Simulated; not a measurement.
# Ag4Li8Pb4, PBE: a self-consistent calculation at fixed positions

Program: an electronic-structure code (development build), plane waves with its own PAW datasets. The cell is a slab in vacuum. It was generated, and needn't be a real material.

## Input

Lengths are in Å, energies in eV and positions fractional. Keys for the starting density, mixing and convergence are left out.

```yaml
crystal:
  lattice:
    - [4.947094, 0.0, 0.0]
    - [-0.140751, -4.86027, 0.0]
    - [0.0, 0.0, 24.084417]
  atoms:
    - { symbol: Ag, position: [0.632119, 0.059446, 0.103676] }
    - { symbol: Ag, position: [0.1704, 0.647697, 0.234889] }
    - { symbol: Ag, position: [0.62901, 0.135128, 0.380824] }
    - { symbol: Ag, position: [0.170687, 0.635319, 0.515013] }
    - { symbol: Li, position: [0.113675, 0.629659, 0.105542] }
    - { symbol: Li, position: [0.673779, 0.113246, 0.243352] }
    - { symbol: Li, position: [0.132674, 0.630311, 0.363097] }
    - { symbol: Li, position: [0.57874, 0.105842, 0.517949] }
    - { symbol: Pb, position: [0.167232, 0.141657, 0.043808] }
    - { symbol: Pb, position: [0.639328, 0.635604, 0.173683] }
    - { symbol: Pb, position: [0.181297, 0.064447, 0.311235] }
    - { symbol: Pb, position: [0.670497, 0.56086, 0.4429] }
    - { symbol: Li, position: [0.657633, 0.662404, 0.026826] }
    - { symbol: Li, position: [0.153757, 0.107155, 0.178224] }
    - { symbol: Li, position: [0.638914, 0.640244, 0.314895] }
    - { symbol: Li, position: [0.179459, 0.119029, 0.448091] }
kpoints:
  mp_grid: { grid: [4, 4, 1], shift: [0.5, 0.5, 0.0] }
magnetization:
  spin_polarized: false
scf:
  occupations: { method: fermi_dirac }
  lower_state_search: "off"
hamiltonian:
  pseudopotentials: { kind: paw }
  xc: pbe
basis:
  ecutwfc: 420
```

## Result

- Free energy: -79626.0815 eV per cell, -4976.6301 eV per atom (its zero depends on the PAW datasets)
- Energy extrapolated to zero smearing: -79625.9669 eV per cell
- Valence electrons: 156
- k-points at the start of the run: 8
- Spin: not polarised

Electrons near each atom are the smooth valence density's integral over a sphere (radii in Å: Ag 1.40, Li 1.40, Pb 1.40). The spheres may overlap, only waves up to 11 Å⁻¹ are summed, and the values aren't ionic charges.

| Atom | Electrons |
|---|---|
| Ag 1 | 18.10 |
| Ag 2 | 18.10 |
| Ag 3 | 18.13 |
| Ag 4 | 17.93 |
| Li 5 | 2.65 |
| Li 6 | 2.59 |
| Li 7 | 2.74 |
| Li 8 | 2.41 |
| Pb 9 | 12.03 |
| Pb 10 | 12.12 |
| Pb 11 | 12.16 |
| Pb 12 | 12.12 |
| Li 13 | 2.37 |
| Li 14 | 2.62 |
| Li 15 | 2.58 |
| Li 16 | 2.55 |

Long-wave Fourier components of the smooth valence density, as the integral over the cell of the density times exp(-iG·r), in electrons:

| h k l | d, Å | Re | Im |
|---|---|---|---|
| 0 0 1 | 24.084 | -16.4 | -88.6 |
| 0 0 2 | 12.042 | 11.9 | -6.37 |
| 0 0 3 | 8.028 | -17.0 | -24.5 |
| 0 0 4 | 6.021 | 5.42 | -7.51 |
| 1 0 0 | 4.945 | -8.88 | -6.71 |
| 0 1 0 | 4.860 | 6.20 | 7.73 |
| 1 0 1 | 4.844 | -0.26 | 12.6 |
| 1 0 -1 | 4.844 | -1.67 | -3.64 |
| 0 0 5 | 4.817 | -9.67 | -5.58 |
| 0 1 1 | 4.764 | 22.7 | -18.4 |
| 0 1 -1 | 4.764 | 15.9 | -0.60 |
| 1 0 2 | 4.574 | -6.37 | 2.63 |
| 1 0 -2 | 4.574 | 0.10 | 5.94 |
| 0 1 2 | 4.507 | 11.1 | -7.11 |

This state isn't known to be the ground state.
